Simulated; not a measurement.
# Si4Ru2Pr2, r2SCAN: a self-consistent calculation at fixed positions

Program: an electronic-structure code (development build), plane waves with its own PAW datasets. The cell is strained, with displaced atoms. It was generated, and needn't be a real material.

## Input

Lengths are in Å, energies in eV and positions fractional. Keys for the starting density, mixing and convergence are left out.

```yaml
crystal:
  lattice:
    - [4.411191, -0.002213, 0.065724]
    - [-0.002007, 4.153126, 0.044981]
    - [-1.617019, 0.090508, 8.00485]
  atoms:
    - { symbol: Si, position: [0.022466, 0.243212, 0.080097] }
    - { symbol: Si, position: [0.968544, 0.768804, 0.902305] }
    - { symbol: Ru, position: [0.124929, 0.265683, 0.39319] }
    - { symbol: Ru, position: [0.879185, 0.747173, 0.606096] }
    - { symbol: Pr, position: [0.423543, 0.259605, 0.786404] }
    - { symbol: Pr, position: [0.602949, 0.752243, 0.209146] }
    - { symbol: Si, position: [0.655739, 0.24822, 0.494538] }
    - { symbol: Si, position: [0.343496, 0.749007, 0.498503] }
kpoints:
  mp_grid: { grid: [4, 4, 3], shift: [0.5, 0.0, 0.0] }
magnetization:
  spin_polarized: false
scf:
  occupations: { method: gaussian, width: 0.2067 }
  lower_state_search: standard
hamiltonian:
  pseudopotentials: { kind: paw }
  xc: r2scan
basis:
  ecutwfc: 500
```

## Result

- Free energy: -28239.1843 eV per cell, -3529.8980 eV per atom (its zero depends on the PAW datasets)
- Energy extrapolated to zero smearing: -28238.9756 eV per cell
- Valence electrons: 74
- k-points at the start of the run: 24
- Spin: not polarised

Electrons near each atom are the smooth valence density's integral over a sphere (radii in Å: Si 1.40, Ru 1.40, Pr 1.40). The spheres may overlap, only waves up to 11 Å⁻¹ are summed, and the values aren't ionic charges.

| Atom | Electrons |
|---|---|
| Si 1 | 3.39 |
| Si 2 | 3.47 |
| Ru 3 | 15.55 |
| Ru 4 | 15.57 |
| Pr 5 | 10.43 |
| Pr 6 | 10.42 |
| Si 7 | 4.15 |
| Si 8 | 4.14 |

Long-wave Fourier components of the smooth valence density, as its integral over the cell times exp(-iG·r), in electrons:

| h k l | d, Å | Re | Im |
|---|---|---|---|
| 0 0 1 | 8.027 | -18.9 | 0.20 |
| 1 0 0 | 4.337 | 5.69 | 1.08 |
| 0 1 0 | 4.152 | -1.45 | 0.04 |
| 1 0 -1 | 4.147 | -8.54 | 1.04 |
| 0 0 2 | 4.013 | -2.64 | 0.00 |
| 0 1 1 | 3.722 | -0.86 | 0.14 |
| 0 1 -1 | 3.655 | 3.33 | -0.12 |
| 1 0 1 | 3.553 | -13.5 | 0.19 |
| 1 0 -2 | 3.259 | -4.49 | -0.57 |
| 1 1 0 | 3.004 | -18.3 | 1.49 |
| 1 -1 0 | 2.994 | 17.5 | 0.11 |
| 1 -1 -1 | 2.946 | -24.9 | -0.11 |
| 1 1 -1 | 2.922 | 25.6 | -2.12 |
| 0 1 2 | 2.918 | 21.5 | -0.85 |

This state isn't known to be the ground state.
